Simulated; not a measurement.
# NiCl2C2N2, a composed functional: a self-consistent calculation at fixed positions

Program: an electronic-structure code (development build), plane waves with its own PAW datasets. The system is an isolated atom, molecule or cluster in a periodic box.

## Input

Lengths are in Å, energies in eV and positions fractional. Keys for the starting density, mixing and convergence are left out.

```yaml
crystal:
  lattice:
    - [12.629569, 0.0, 0.0]
    - [0.0, 13.529876, 0.0]
    - [0.0, 0.0, 13.554645]
  atoms:
    - { symbol: Ni, position: [0.501014964, 0.458146192, 0.547214218] }
    - { symbol: Cl, position: [0.382364431, 0.35692108, 0.51508952] }
    - { symbol: Cl, position: [0.6063227, 0.394127033, 0.643731124] }
    - { symbol: C, position: [0.441340032, 0.56854033, 0.603103498] }
    - { symbol: "N", position: [0.404268498, 0.64307892, 0.637065256] }
    - { symbol: C, position: [0.575194371, 0.489459974, 0.427961582] }
    - { symbol: "N", position: [0.617635569, 0.512325401, 0.356268876] }
kpoints:
  mp_grid: { grid: [1, 1, 1], shift: [0.0, 0.0, 0.0] }
magnetization:
  spin_polarized: false
scf:
  occupations: { method: fermi_dirac, width: 0.0426 }
  lower_state_search: "off"
hamiltonian:
  pseudopotentials: { kind: paw }
  xc: { exchange: { pbe: 0.1, rpbe: 0.9 }, correlation: pbesol }
basis:
  ecutwfc: 420
```

## Result

- Free energy: -9295.5522 eV per cell, -1327.9360 eV per atom (its zero depends on the PAW datasets)
- Energy extrapolated to zero smearing: -9295.5100 eV per cell
- Valence electrons: 50
- k-points at the start of the run: 1
- Spin: not polarised

Electrons near each atom are the smooth valence density's integral over a sphere (radii in Å: Ni 1.38, Cl 1.28, C 1.06, N 1.02). The spheres may overlap, only waves up to 11 Å⁻¹ are summed, and the values aren't ionic charges.

| Atom | Electrons |
|---|---|
| Ni 1 | 18.32 |
| Cl 2 | 6.14 |
| Cl 3 | 6.16 |
| C 4 | 4.47 |
| N 5 | 5.06 |
| C 6 | 4.61 |
| N 7 | 5.20 |

Long-wave Fourier components of the smooth valence density, as its integral over the cell times exp(-iG·r), in electrons:

| h k l | d, Å | Re | Im |
|---|---|---|---|
| 0 0 1 | 13.555 | -40.5 | 11.5 |
| 0 1 0 | 13.530 | -41.9 | -8.29 |
| 1 0 0 | 12.630 | -42.5 | 0.66 |
| 0 1 1 | 9.576 | 35.4 | -0.04 |
| 0 1 -1 | 9.576 | 32.9 | 16.2 |
| 1 0 1 | 9.240 | 38.4 | -9.25 |
| 1 0 -1 | 9.240 | 31.4 | 11.4 |
| 1 1 0 | 9.232 | 37.8 | 4.08 |
| 1 -1 0 | 9.232 | 34.4 | -9.27 |
| 1 1 1 | 7.630 | -33.9 | 5.47 |
| 1 1 -1 | 7.630 | -25.9 | -17.0 |
| 1 -1 1 | 7.630 | -32.1 | 11.3 |
| 1 -1 -1 | 7.630 | -27.8 | 3.45 |
| 0 0 2 | 6.777 | 19.6 | -17.1 |

This state isn't known to be the ground state.
